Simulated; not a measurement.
# Cd2Pd6O8, PBE: a self-consistent calculation at fixed positions

Program: an electronic-structure code (development build), plane waves with its own PAW datasets. The cell is strained, with displaced atoms. It was generated, and needn't be a real material.

## Input

Lengths are in Å, energies in eV and positions fractional. Keys for the starting density, mixing and convergence are left out.

```yaml
crystal:
  lattice:
    - [5.858781, -0.095468, -0.013237]
    - [-0.095468, 5.888065, -0.064326]
    - [-0.013237, -0.064326, 5.903373]
  atoms:
    - { symbol: Cd, position: [0.027865, 0.010472, 0.975379] }
    - { symbol: Cd, position: [0.483854, 0.530001, 0.512418] }
    - { symbol: Pd, position: [0.241253, 0.976693, 0.483874] }
    - { symbol: Pd, position: [0.516009, 0.791732, 0.979489] }
    - { symbol: Pd, position: [0.759154, 0.99892, 0.489395] }
    - { symbol: Pd, position: [0.47804, 0.259374, 0.008807] }
    - { symbol: Pd, position: [0.015411, 0.524595, 0.730551] }
    - { symbol: Pd, position: [0.982163, 0.505785, 0.219529] }
    - { symbol: O, position: [0.23731, 0.245078, 0.285001] }
    - { symbol: O, position: [0.260055, 0.761407, 0.755255] }
    - { symbol: O, position: [0.736481, 0.724581, 0.230404] }
    - { symbol: O, position: [0.70548, 0.265542, 0.772353] }
    - { symbol: O, position: [0.743277, 0.72563, 0.782594] }
    - { symbol: O, position: [0.756403, 0.231993, 0.25385] }
    - { symbol: O, position: [0.259939, 0.249069, 0.765665] }
    - { symbol: O, position: [0.231251, 0.764225, 0.260536] }
kpoints:
  mp_grid: { grid: [3, 3, 3], shift: [0.0, 0.5, 0.0] }
magnetization:
  spin_polarized: false
scf:
  occupations: { method: fermi_dirac }
  lower_state_search: "off"
hamiltonian:
  pseudopotentials: { kind: paw }
  xc: pbe
basis:
  ecutwfc: 420
```

## Result

- Free energy: -62871.1744 eV per cell, -3929.4484 eV per atom (its zero depends on the PAW datasets)
- Energy extrapolated to zero smearing: -62871.1006 eV per cell
- Valence electrons: 196
- k-points at the start of the run: 14
- Spin: not polarised

Electrons near each atom are the smooth valence density's integral over a sphere (radii in Å: Cd 1.40, Pd 1.40, O 0.95). The spheres may overlap, only waves up to 11 Å⁻¹ are summed, and the values aren't ionic charges.

| Atom | Electrons |
|---|---|
| Cd 1 | 18.53 |
| Cd 2 | 18.52 |
| Pd 3 | 17.80 |
| Pd 4 | 17.77 |
| Pd 5 | 17.20 |
| Pd 6 | 17.61 |
| Pd 7 | 17.36 |
| Pd 8 | 17.42 |
| O 9 | 5.58 |
| O 10 | 5.69 |
| O 11 | 5.61 |
| O 12 | 5.54 |
| O 13 | 5.68 |
| O 14 | 5.58 |
| O 15 | 5.61 |
| O 16 | 5.69 |

Long-wave Fourier components of the smooth valence density, as its integral over the cell times exp(-iG·r), in electrons:

| h k l | d, Å | Re | Im |
|---|---|---|---|
| 0 0 1 | 5.902 | 2.48 | 2.78 |
| 0 1 0 | 5.885 | 2.91 | 6.86 |
| 1 0 0 | 5.856 | 0.06 | -5.32 |
| 1 -1 0 | 4.220 | 3.58 | -3.17 |
| 0 1 -1 | 4.214 | 8.64 | -3.53 |
| 1 0 -1 | 4.168 | -0.76 | 4.55 |
| 1 0 1 | 4.147 | 5.40 | -1.08 |
| 0 1 1 | 4.122 | 0.86 | -7.18 |
| 1 1 0 | 4.085 | 1.14 | -3.27 |
| 1 -1 1 | 3.453 | -0.78 | -3.59 |
| 1 -1 -1 | 3.413 | 2.55 | -9.38 |
| 1 1 -1 | 3.389 | -8.15 | -4.72 |
| 1 1 1 | 3.330 | -12.8 | 0.14 |
| 0 0 2 | 2.951 | 15.6 | 6.16 |

This state isn't known to be the ground state.
